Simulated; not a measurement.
# Na4Br4, r2SCAN with spin-orbit coupling: a self-consistent calculation at fixed positions

Program: an electronic-structure code (development build), plane waves with its own PAW datasets. The cell is a known structure type with other elements put in, then strained and with its atoms displaced. It was generated, and needn't be a real material.

## Input

Lengths are in Å, energies in eV and positions fractional. Keys for the starting density, mixing and convergence are left out.

```yaml
crystal:
  lattice:
    - [6.388922, 0.041026, -0.134253]
    - [0.041202, 6.685649, 0.060084]
    - [-0.139084, 0.06003, 6.850946]
  atoms:
    - { symbol: Na, position: [0.262042, 0.276291, 0.265596] }
    - { symbol: Na, position: [0.752774, 0.751404, 0.243506] }
    - { symbol: Na, position: [0.244875, 0.762705, 0.757593] }
    - { symbol: Na, position: [0.747258, 0.263031, 0.75078] }
    - { symbol: Br, position: [0.499119, 0.512262, 0.984917] }
    - { symbol: Br, position: [0.49818, 0.006078, 0.494902] }
    - { symbol: Br, position: [0.996644, 0.509733, 0.49491] }
    - { symbol: Br, position: [0.999064, 0.004041, 0.003567] }
kpoints:
  mp_grid: { grid: [3, 3, 3], shift: [0.0, 0.0, 0.5] }
magnetization:
  noncollinear: true
  spin_orbit: true
scf:
  occupations: { method: gaussian, width: 0.0732 }
hamiltonian:
  pseudopotentials: { kind: paw_fr }
  xc: r2scan
basis:
  ecutwfc: 500
```

## Result

- Free energy: -17125.4301 eV per cell, -2140.6788 eV per atom (its zero depends on the PAW datasets)
- Energy extrapolated to zero smearing: -17125.4301 eV per cell
- Valence electrons: 64
- k-points at the start of the run: 14
- Spin: spinor wavefunctions, with every site's spin moment under 0.01 μB

Electrons near each atom are the smooth valence density's integral over a sphere (radii in Å: Na 1.40, Br 1.40). The spheres may overlap, only waves up to 11 Å⁻¹ are summed, and the values aren't ionic charges.

| Atom | Electrons |
|---|---|
| Na 1 | 8.21 |
| Na 2 | 8.22 |
| Na 3 | 8.22 |
| Na 4 | 8.21 |
| Br 5 | 6.14 |
| Br 6 | 6.13 |
| Br 7 | 6.14 |
| Br 8 | 6.12 |

Long-wave Fourier components of the smooth valence density, as the integral over the cell of the density times exp(-iG·r), in electrons:

| h k l | d, Å | Re | Im |
|---|---|---|---|
| 0 0 1 | 6.846 | -0.06 | 0.09 |
| 0 1 0 | 6.684 | -1.22 | 0.57 |
| 1 0 0 | 6.385 | -0.34 | 0.09 |
| 0 1 1 | 4.827 | 0.28 | 2.09 |
| 1 0 -1 | 4.769 | 0.04 | 0.74 |
| 0 1 -1 | 4.740 | 0.08 | 0.96 |
| 1 1 0 | 4.647 | 0.19 | 1.04 |
| 1 -1 0 | 4.587 | 0.06 | -1.08 |
| 1 0 1 | 4.575 | 0.14 | 0.64 |
| 1 -1 -1 | 3.887 | 14.2 | 29.1 |
| 1 1 -1 | 3.877 | 15.1 | -30.1 |
| 1 1 1 | 3.814 | 20.2 | 28.2 |
| 1 -1 1 | 3.738 | 17.5 | -27.0 |
| 0 0 2 | 3.423 | -13.4 | 2.53 |

This state isn't known to be the ground state.
